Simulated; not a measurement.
# FeF6Rb2K, BLYP: a self-consistent calculation at fixed positions

Program: an electronic-structure code (development build), plane waves with its own PAW datasets. The cell is strained, with displaced atoms. It was generated, and needn't be a real material.

## Input

Lengths are in Å, energies in eV and positions fractional. Keys for the starting density, mixing and convergence are left out.

```yaml
crystal:
  lattice:
    - [0.04133, 4.536929, 4.510044]
    - [4.543842, 0.041816, 4.509559]
    - [4.601238, 4.59384, -0.01558]
  atoms:
    - { symbol: Fe, position: [0.001838, 0.971307, 0.004374] }
    - { symbol: F, position: [0.780311, 0.257001, 0.205736] }
    - { symbol: F, position: [0.212402, 0.805377, 0.224073] }
    - { symbol: F, position: [0.208787, 0.769349, 0.78406] }
    - { symbol: F, position: [0.792537, 0.176222, 0.799979] }
    - { symbol: F, position: [0.228923, 0.212896, 0.798865] }
    - { symbol: F, position: [0.757028, 0.806374, 0.21894] }
    - { symbol: Rb, position: [0.21097, 0.277682, 0.24626] }
    - { symbol: Rb, position: [0.761597, 0.760663, 0.740606] }
    - { symbol: K, position: [0.474858, 0.496205, 0.527972] }
kpoints:
  mp_grid: { grid: [4, 4, 4], shift: [0.5, 0.5, 0.5] }
magnetization:
  spin_polarized: false
scf:
  occupations: { method: gaussian, width: 0.0268 }
  lower_state_search: "off"
hamiltonian:
  pseudopotentials: { kind: paw }
  xc: blyp
basis:
  ecutwfc: 420
```

## Result

- Free energy: -17464.0499 eV per cell, -1746.4050 eV per atom (its zero depends on the PAW datasets)
- Energy extrapolated to zero smearing: -17464.0389 eV per cell
- Valence electrons: 85
- k-points at the start of the run: 32
- Spin: not polarised

Electrons near each atom are the smooth valence density's integral over a sphere (radii in Å: Fe 1.40, F 0.96, Rb 1.40, K 1.40). The spheres may overlap, only waves up to 11 Å⁻¹ are summed, and the values aren't ionic charges.

| Atom | Electrons |
|---|---|
| Fe 1 | 15.99 |
| F 2 | 6.64 |
| F 3 | 6.66 |
| F 4 | 6.69 |
| F 5 | 6.69 |
| F 6 | 6.66 |
| F 7 | 6.68 |
| Rb 8 | 7.43 |
| Rb 9 | 7.42 |
| K 10 | 7.91 |

Long-wave Fourier components of the smooth valence density, as its integral over the cell times exp(-iG·r), in electrons:

| h k l | d, Å | Re | Im |
|---|---|---|---|
| 0 0 1 | 5.290 | 16.2 | 0.50 |
| 1 1 1 | 5.265 | 8.99 | 1.57 |
| 1 0 0 | 5.202 | 16.2 | -0.99 |
| 0 1 0 | 5.202 | 15.3 | 2.31 |
| 0 1 1 | 4.551 | 20.6 | 0.89 |
| 1 0 1 | 4.544 | 22.2 | -0.44 |
| 1 1 0 | 4.518 | 20.9 | 3.95 |
| 1 1 2 | 3.251 | 15.6 | 0.40 |
| 1 0 -1 | 3.212 | 16.0 | 1.93 |
| 0 1 -1 | 3.209 | 17.8 | -0.47 |
| 1 2 1 | 3.201 | 14.5 | 5.58 |
| 2 1 1 | 3.198 | 14.9 | 4.23 |
| 1 -1 0 | 3.181 | 16.4 | 0.83 |
| 0 1 2 | 2.762 | 4.41 | 2.52 |

This state isn't known to be the ground state.
